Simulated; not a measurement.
# CdTm, PBE with spin-orbit coupling: a self-consistent calculation at fixed positions

Program: an electronic-structure code (development build), plane waves with its own PAW datasets. The cell is a known structure type with other elements put in, then strained and with its atoms displaced. It was generated, and needn't be a real material.

## Input

Lengths are in Å, energies in eV and positions fractional. Keys for the starting density, mixing and convergence are left out.

```yaml
crystal:
  lattice:
    - [3.824674, -0.013877, 0.009093]
    - [-0.013877, 3.801506, -0.009748]
    - [0.009093, -0.009748, 3.789528]
  atoms:
    - { symbol: Cd, position: [0.489269, 0.513643, 0.532562] }
    - { symbol: Tm, position: [0.973078, 0.023194, 0.016727], spin: 2, spin_axis: [0.0024, -0.00257, 0.99999] }
kpoints:
  mp_grid: { grid: [5, 5, 5], shift: [0.0, 0.0, 0.0] }
magnetization:
  noncollinear: true
  spin_orbit: true
scf:
  occupations: { method: fermi_dirac }
hamiltonian:
  pseudopotentials: { kind: paw_fr }
  xc: pbe
basis:
  ecutwfc: 420
```

## Result

- Free energy: -21184.7925 eV per cell, -10592.3962 eV per atom (its zero depends on the PAW datasets)
- Energy extrapolated to zero smearing: -21184.6806 eV per cell
- Valence electrons: 43
- k-points at the start of the run: 125
- Spin: spinor wavefunctions
- Total spin moment of the cell: about (0.5, -0.5, 0.5) μB

Electrons near each atom are the smooth valence density's integral over a sphere (radii in Å: Cd 1.40, Tm 1.40). The spheres may overlap, only waves up to 11 Å⁻¹ are summed, and the values aren't ionic charges. The spin moments are the program's own, under a smooth weight round each atom that overlaps its neighbours', so an atom can show some of a neighbour's spin and they needn't add up to the total.

| Atom | Electrons | Spin moment (x, y, z), μB |
|---|---|---|
| Cd 1 | 18.79 | 0.00, 0.00, 0.00 |
| Tm 2 | 20.75 | 0.49, -0.53, 0.51 |

Long-wave Fourier components of the smooth valence density, as its integral over the cell times exp(-iG·r), in electrons:

| h k l | d, Å | Re | Im |
|---|---|---|---|
| 1 0 0 | 3.825 | 2.01 | 1.95 |
| 0 1 0 | 3.801 | 2.10 | -1.25 |
| 0 0 1 | 3.789 | 2.45 | 1.29 |
| 1 -1 0 | 2.706 | 26.4 | 6.47 |
| 1 0 1 | 2.698 | 27.0 | -0.76 |
| 0 1 -1 | 2.691 | 27.0 | 0.87 |
| 1 1 0 | 2.686 | 27.1 | 0.12 |
| 1 0 -1 | 2.686 | 26.1 | 7.30 |
| 0 1 1 | 2.677 | 26.0 | -7.18 |
| 1 -1 1 | 2.209 | 2.31 | 3.21 |
| 1 -1 -1 | 2.195 | 2.10 | 1.63 |
| 1 1 -1 | 2.192 | 2.64 | -0.25 |
| 1 1 1 | 2.191 | 2.77 | 1.21 |
| 2 0 0 | 1.912 | 19.1 | 4.87 |

This state isn't known to be the ground state. An open f shell has many self-consistent states, and a run often ends in a higher one.
